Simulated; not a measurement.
# La3Ni2O10, a composed functional: a self-consistent calculation at fixed positions

Program: an electronic-structure code (development build), plane waves with its own PAW datasets. The cell is a known structure type with other elements put in, then strained and with its atoms displaced. It was generated, and needn't be a real material.

## Input

Lengths are in Å, energies in eV and positions fractional. Keys for the starting density, mixing and convergence are left out.

```yaml
crystal:
  lattice:
    - [3.778367, 3.875131, -0.034664]
    - [3.880268, -3.976366, -0.007625]
    - [2.9644, -0.017439, -6.093923]
  atoms:
    - { symbol: La, position: [0.49769, 0.493517, 0.003254] }
    - { symbol: La, position: [0.241034, 0.763695, 0.500208] }
    - { symbol: La, position: [0.756982, 0.247842, 0.497647] }
    - { symbol: Ni, position: [0.134312, 0.13413, 0.818629] }
    - { symbol: Ni, position: [0.864111, 0.871018, 0.18193] }
    - { symbol: O, position: [0.858906, 0.865638, 0.88869] }
    - { symbol: O, position: [0.131989, 0.139071, 0.105318] }
    - { symbol: O, position: [0.377997, 0.910901, 0.789321] }
    - { symbol: O, position: [0.100567, 0.626321, 0.209529] }
    - { symbol: O, position: [0.617738, 0.096904, 0.211973] }
    - { symbol: O, position: [0.907284, 0.37133, 0.783025] }
    - { symbol: O, position: [0.408179, 0.401828, 0.717603] }
    - { symbol: O, position: [0.595092, 0.59682, 0.28835] }
    - { symbol: O, position: [0.171895, 0.176052, 0.52133] }
    - { symbol: O, position: [0.821778, 0.833453, 0.477933] }
kpoints:
  mp_grid: { grid: [4, 4, 3], shift: [0.5, 0.0, 0.0] }
magnetization:
  spin_polarized: false
scf:
  occupations: { method: fermi_dirac, width: 0.0224 }
  lower_state_search: "off"
hamiltonian:
  pseudopotentials: { kind: paw }
  xc: { exchange: b88, correlation: pbe }
basis:
  ecutwfc: 420
```

## Result

- Free energy: -36207.7677 eV per cell, -2413.8512 eV per atom (its zero depends on the PAW datasets)
- Energy extrapolated to zero smearing: -36207.7495 eV per cell
- Valence electrons: 129
- k-points at the start of the run: 24
- Spin: not polarised

Electrons near each atom are the smooth valence density's integral over a sphere (radii in Å: La 1.40, Ni 1.38, O 0.95). The spheres may overlap, only waves up to 11 Å⁻¹ are summed, and the values aren't ionic charges.

| Atom | Electrons |
|---|---|
| La 1 | 8.27 |
| La 2 | 8.27 |
| La 3 | 8.31 |
| Ni 4 | 19.04 |
| Ni 5 | 18.90 |
| O 6 | 5.53 |
| O 7 | 5.56 |
| O 8 | 5.57 |
| O 9 | 5.57 |
| O 10 | 5.59 |
| O 11 | 5.59 |
| O 12 | 5.68 |
| O 13 | 5.68 |
| O 14 | 5.61 |
| O 15 | 5.61 |

Long-wave Fourier components of the smooth valence density, as its integral over the cell times exp(-iG·r), in electrons:

| h k l | d, Å | Re | Im |
|---|---|---|---|
| 0 0 1 | 6.077 | 5.82 | -0.08 |
| 0 1 0 | 5.238 | 19.8 | -1.27 |
| 1 0 0 | 5.101 | 18.3 | 0.09 |
| 0 1 1 | 4.844 | 28.8 | -0.37 |
| 1 0 1 | 4.767 | 28.3 | -0.11 |
| 1 -1 0 | 3.925 | 34.2 | 0.71 |
| 1 1 1 | 3.793 | 27.2 | 0.01 |
| 0 1 -1 | 3.442 | -17.5 | -0.35 |
| 1 1 0 | 3.433 | 4.88 | 0.10 |
| 1 0 -1 | 3.390 | -17.4 | -0.78 |
| 1 -1 1 | 3.308 | 17.7 | 0.52 |
| 1 -1 -1 | 3.286 | 16.3 | 0.13 |
| 0 1 2 | 3.117 | -0.03 | 0.35 |
| 1 0 2 | 3.105 | 0.54 | -0.57 |

This state isn't known to be the ground state.
